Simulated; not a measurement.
# Sr2In5SbMg2, PBE: a self-consistent calculation at fixed positions

Program: an electronic-structure code (development build), plane waves with its own PAW datasets. The cell is a crystal's, with a point defect. It was generated, and needn't be a real material.

## Input

Lengths are in Å, energies in eV and positions fractional. Keys for the starting density, mixing and convergence are left out.

```yaml
crystal:
  lattice:
    - [-2.395352, 2.404002, 6.406019]
    - [4.776546, -0.005349, -0.003271]
    - [-0.010699, 9.622773, -0.006484]
  atoms:
    - { symbol: Sr, position: [0.992511, 0.958417, 0.01162] }
    - { symbol: Sr, position: [0.972347, 0.981472, 0.46907] }
    - { symbol: In, position: [0.202342, 0.649785, 0.214302] }
    - { symbol: In, position: [0.196145, 0.70835, 0.685878] }
    - { symbol: Sb, position: [0.818961, 0.436703, 0.285089] }
    - { symbol: In, position: [0.834616, 0.44977, 0.798724] }
    - { symbol: In, position: [0.516462, 0.244476, 0.586909] }
    - { symbol: In, position: [0.471262, 0.232209, 0.116335] }
    - { symbol: Mg, position: [0.496702, 0.72995, 0.89594] }
    - { symbol: Mg, position: [0.513629, 0.742355, 0.3678] }
kpoints:
  mp_grid: { grid: [3, 4, 2], shift: [0.0, 0.0, 0.0] }
magnetization:
  spin_polarized: false
scf:
  occupations: { method: fermi_dirac }
  lower_state_search: "off"
hamiltonian:
  pseudopotentials: { kind: paw }
  xc: pbe
basis:
  ecutwfc: 420
```

## Result

- Free energy: -45410.0610 eV per cell, -4541.0061 eV per atom (its zero depends on the PAW datasets)
- Energy extrapolated to zero smearing: -45409.9697 eV per cell
- Valence electrons: 120
- k-points at the start of the run: 14
- Spin: not polarised

Electrons near each atom are the smooth valence density's integral over a sphere (radii in Å: Sr 1.40, In 1.40, Sb 1.40, Mg 1.40). The spheres may overlap, only waves up to 11 Å⁻¹ are summed, and the values aren't ionic charges.

| Atom | Electrons |
|---|---|
| Sr 1 | 8.02 |
| Sr 2 | 8.03 |
| In 3 | 11.73 |
| In 4 | 11.67 |
| Sb 5 | 13.33 |
| In 6 | 11.63 |
| In 7 | 11.45 |
| In 8 | 11.44 |
| Mg 9 | 8.76 |
| Mg 10 | 8.82 |

Long-wave Fourier components of the smooth valence density, as its integral over the cell times exp(-iG·r), in electrons:

| h k l | d, Å | Re | Im |
|---|---|---|---|
| 0 0 1 | 9.012 | -1.52 | -8.13 |
| 1 0 0 | 6.406 | -6.05 | 1.64 |
| 1 0 1 | 6.384 | 0.81 | -1.09 |
| 1 0 -1 | 4.526 | -0.33 | -2.68 |
| 0 0 2 | 4.506 | -14.7 | -1.82 |
| 1 0 2 | 4.502 | -30.0 | 5.29 |
| 1 -1 0 | 4.478 | -20.9 | -16.3 |
| 0 1 0 | 4.474 | -15.6 | 9.25 |
| 1 -1 1 | 4.224 | 4.85 | -0.85 |
| 0 1 1 | 4.215 | -3.27 | 3.13 |
| 0 1 -1 | 3.827 | 1.42 | -0.99 |
| 1 -1 -1 | 3.825 | 0.90 | 2.64 |
| 2 0 1 | 3.420 | 4.05 | 4.94 |
| 1 -1 2 | 3.394 | 10.3 | 10.4 |

This state isn't known to be the ground state.
